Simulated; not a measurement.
# Tl2HgGeSe4, PBE: a self-consistent calculation at fixed positions

Program: an electronic-structure code (development build), plane waves with its own PAW datasets. The cell is a known structure type with other elements put in, at an estimated volume. It was generated, and needn't be a real material.

## Input

Lengths are in Å, energies in eV and positions fractional. Keys for the starting density, mixing and convergence are left out.

```yaml
crystal:
  lattice:
    - [-3.942406, 3.942406, 3.334471]
    - [3.942406, -3.942406, 3.334471]
    - [3.942406, 3.942406, -3.334471]
  atoms:
    - { symbol: Tl, position: [0.5, 0.0, 0.5] }
    - { symbol: Tl, position: [0.0, 0.5, 0.5] }
    - { symbol: Hg, position: [0.5, 0.5, 0.0] }
    - { symbol: Ge, position: [0.0, 0.0, 0.0] }
    - { symbol: Se, position: [0.40113, 0.40113, 0.35148] }
    - { symbol: Se, position: [0.59887, 0.95035, 0.0] }
    - { symbol: Se, position: [0.04965, 0.04965, 0.64852] }
    - { symbol: Se, position: [0.95035, 0.59887, 0.0] }
kpoints:
  mp_grid: { grid: [4, 4, 3], shift: [0.5, 0.5, 0.0] }
magnetization:
  spin_polarized: false
scf:
  occupations: { method: fermi_dirac }
  lower_state_search: "off"
hamiltonian:
  pseudopotentials: { kind: paw }
  xc: pbe
basis:
  ecutwfc: 420
```

## Result

- Free energy: -62875.3742 eV per cell, -7859.4218 eV per atom (its zero depends on the PAW datasets)
- Energy extrapolated to zero smearing: -62875.3673 eV per cell
- Valence electrons: 124
- k-points at the start of the run: 16
- Spin: not polarised

Electrons near each atom are the smooth valence density's integral over a sphere (radii in Å: Tl 1.40, Hg 1.40, Ge 1.40, Se 1.40). The spheres may overlap, only waves up to 11 Å⁻¹ are summed, and the values aren't ionic charges.

| Atom | Electrons |
|---|---|
| Tl 1 | 11.16 |
| Tl 2 | 11.16 |
| Hg 3 | 18.59 |
| Ge 4 | 12.90 |
| Se 5 | 14.96 |
| Se 6 | 14.96 |
| Se 7 | 14.96 |
| Se 8 | 14.96 |

Long-wave Fourier components of the smooth valence density, as its integral over the cell times exp(-iG·r), in electrons:

| h k l | d, Å | Re | Im |
|---|---|---|---|
| 0 0 1 | 5.575 | 19.7 | 0.00 |
| 1 -1 0 | 5.575 | 19.7 | 0.00 |
| 1 0 0 | 5.092 | -0.99 | 0.00 |
| 0 1 0 | 5.092 | -0.99 | 0.00 |
| 0 1 -1 | 5.092 | -0.99 | 0.00 |
| 1 0 -1 | 5.092 | -0.99 | 0.00 |
| 1 -1 1 | 3.942 | 13.4 | 0.00 |
| 1 -1 -1 | 3.942 | 13.4 | 0.00 |
| 1 1 -1 | 3.334 | -5.38 | 0.00 |
| 0 1 -2 | 3.117 | -4.96 | 31.6 |
| 1 0 1 | 3.117 | -4.96 | 31.6 |
| 0 1 1 | 3.117 | -4.96 | 31.6 |
| 1 0 -2 | 3.117 | -4.96 | 31.6 |
| 1 -2 0 | 3.117 | -4.95 | 31.6 |

This state isn't known to be the ground state.
